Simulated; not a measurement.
# Co4Be2, r2SCAN: a self-consistent calculation at fixed positions

Program: an electronic-structure code (development build), plane waves with its own PAW datasets. The cell is a known structure type with other elements put in, then strained and with its atoms displaced. It was generated, and needn't be a real material.

## Input

Lengths are in Å, energies in eV and positions fractional. Keys for the starting density, mixing and convergence are left out.

```yaml
crystal:
  lattice:
    - [2.854944, 0.000615, -6.0e-06]
    - [0.000992, 4.605861, -0.001113]
    - [-1.0e-05, -0.00105, 4.346117]
  atoms:
    - { symbol: Co, position: [0.029025, 0.338089, 0.26243] }
    - { symbol: Co, position: [0.512876, 0.198326, 0.71776] }
    - { symbol: Co, position: [0.98463, 0.683905, 0.742632] }
    - { symbol: Co, position: [0.465309, 0.852514, 0.242509] }
    - { symbol: Be, position: [0.969528, 0.005316, 0.993048] }
    - { symbol: Be, position: [0.540332, 0.52194, 0.497995] }
kpoints:
  mp_grid: { grid: [6, 4, 4], shift: [0.5, 0.5, 0.5] }
magnetization:
  spin_polarized: false
scf:
  occupations: { method: fermi_dirac }
  lower_state_search: "off"
hamiltonian:
  pseudopotentials: { kind: paw }
  xc: r2scan
basis:
  ecutwfc: 500
```

## Result

- Free energy: -20706.5177 eV per cell, -3451.0863 eV per atom (its zero depends on the PAW datasets)
- Energy extrapolated to zero smearing: -20706.3145 eV per cell
- Valence electrons: 72
- k-points at the start of the run: 48
- Spin: not polarised

Electrons near each atom are the smooth valence density's integral over a sphere (radii in Å: Co 1.39, Be 1.31). The spheres may overlap, only waves up to 11 Å⁻¹ are summed, and the values aren't ionic charges.

| Atom | Electrons |
|---|---|
| Co 1 | 17.09 |
| Co 2 | 17.10 |
| Co 3 | 17.14 |
| Co 4 | 17.11 |
| Be 5 | 4.14 |
| Be 6 | 4.85 |

Long-wave Fourier components of the smooth valence density, as its integral over the cell times exp(-iG·r), in electrons:

| h k l | d, Å | Re | Im |
|---|---|---|---|
| 0 1 0 | 4.606 | -0.15 | -1.10 |
| 0 0 1 | 4.346 | -4.09 | -0.21 |
| 0 1 -1 | 3.162 | 2.33 | 5.30 |
| 0 1 1 | 3.160 | 1.42 | 1.03 |
| 1 0 0 | 2.855 | 0.06 | -2.40 |
| 1 1 0 | 2.427 | -19.4 | 2.04 |
| 1 -1 0 | 2.426 | -19.6 | -3.17 |
| 1 0 -1 | 2.386 | 7.29 | -0.38 |
| 1 0 1 | 2.386 | -5.34 | -0.06 |
| 0 2 0 | 2.303 | -22.9 | 5.42 |
| 0 0 2 | 2.173 | -39.5 | -4.36 |
| 1 1 -1 | 2.119 | 35.9 | -5.69 |
| 1 1 1 | 2.119 | -33.7 | 1.47 |
| 1 -1 1 | 2.119 | 35.2 | 6.16 |

This state isn't known to be the ground state.
